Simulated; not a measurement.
# EuGa5Ir, PBE +U: a self-consistent calculation at fixed positions

Program: an electronic-structure code (development build), plane waves with its own PAW datasets. The cell is a known structure type with other elements put in, then strained and with its atoms displaced. It was generated, and needn't be a real material.

## Input

Lengths are in Å, energies in eV and positions fractional. Keys for the starting density, mixing and convergence are left out.

```yaml
crystal:
  lattice:
    - [4.4927, 0.022108, 0.044219]
    - [0.022108, 4.472358, 0.029806]
    - [0.069089, 0.046569, 6.857395]
  atoms:
    - { symbol: Eu, position: [0.000667, 0.983602, 0.003693] }
    - { symbol: Ga, position: [0.970181, 0.520495, 0.280439] }
    - { symbol: Ga, position: [0.504833, 0.034469, 0.281269] }
    - { symbol: Ga, position: [0.047472, 0.489131, 0.696648] }
    - { symbol: Ga, position: [0.472085, 0.990752, 0.705706] }
    - { symbol: Ga, position: [0.424039, 0.436441, 0.03057] }
    - { symbol: Ir, position: [0.947457, 0.951082, 0.52327] }
kpoints:
  mp_grid: { grid: [4, 4, 3], shift: [0.5, 0.5, 0.5] }
magnetization:
  spin_polarized: true
scf:
  occupations: { method: fermi_dirac, width: 0.0103 }
hamiltonian:
  pseudopotentials: { kind: paw }
  xc: pbe
  hubbard:
    projectors: all-electron-ortho-atomic
    sites: [{ species: Eu, l: f, u: 2.82, j: 0.84 }]
basis:
  ecutwfc: 420
```

## Result

- Free energy: -39618.9006 eV per cell, -5659.8429 eV per atom (its zero depends on the PAW datasets)
- Energy extrapolated to zero smearing: -39618.9003 eV per cell
- Valence electrons: 99
- k-points at the start of the run: 24
- Spin: collinear
- Total spin moment of the cell: about 6.8 μB

Electrons near each atom are the smooth valence density's integral over a sphere (radii in Å: Eu 1.40, Ga 1.40, Ir 1.40). The spheres may overlap, only waves up to 11 Å⁻¹ are summed, and the values aren't ionic charges. The spin moments are the program's own, from other spheres that don't overlap.

| Atom | Electrons | Spin moment, μB |
|---|---|---|
| Eu 1 | 15.04 | 6.63 |
| Ga 2 | 12.03 | -0.01 |
| Ga 3 | 12.02 | -0.01 |
| Ga 4 | 12.04 | -0.01 |
| Ga 5 | 12.05 | -0.01 |
| Ga 6 | 12.07 | -0.01 |
| Ir 7 | 16.04 | -0.04 |

Eigenvalues of the Hubbard occupation matrices (spin up; spin down):

- Eu 1 4f: 0.91 0.94 0.96 0.96 0.97 0.98 0.99; 0.00 0.00 0.00 0.00 0.00 0.00 0.01

Long-wave Fourier components of the smooth valence density, as its integral over the cell times exp(-iG·r), in electrons:

| h k l | d, Å | Re | Im |
|---|---|---|---|
| 0 0 1 | 6.856 | -0.24 | -1.08 |
| 1 0 0 | 4.492 | 15.3 | -3.42 |
| 0 1 0 | 4.472 | 15.3 | 0.13 |
| 1 0 1 | 3.792 | -3.75 | -4.71 |
| 0 1 1 | 3.769 | -10.5 | -2.54 |
| 1 0 -1 | 3.724 | -14.0 | -10.3 |
| 0 1 -1 | 3.723 | -6.43 | -9.59 |
| 0 0 2 | 3.428 | -3.18 | -11.2 |
| 1 1 0 | 3.185 | -12.1 | 16.2 |
| 1 -1 0 | 3.154 | -6.16 | -2.52 |
| 1 1 1 | 2.914 | 18.1 | 2.05 |
| 1 -1 1 | 2.870 | 10.7 | -0.40 |
| 1 1 -1 | 2.863 | 13.6 | 1.08 |
| 1 -1 -1 | 2.860 | 23.1 | -0.48 |

This state isn't known to be the ground state.
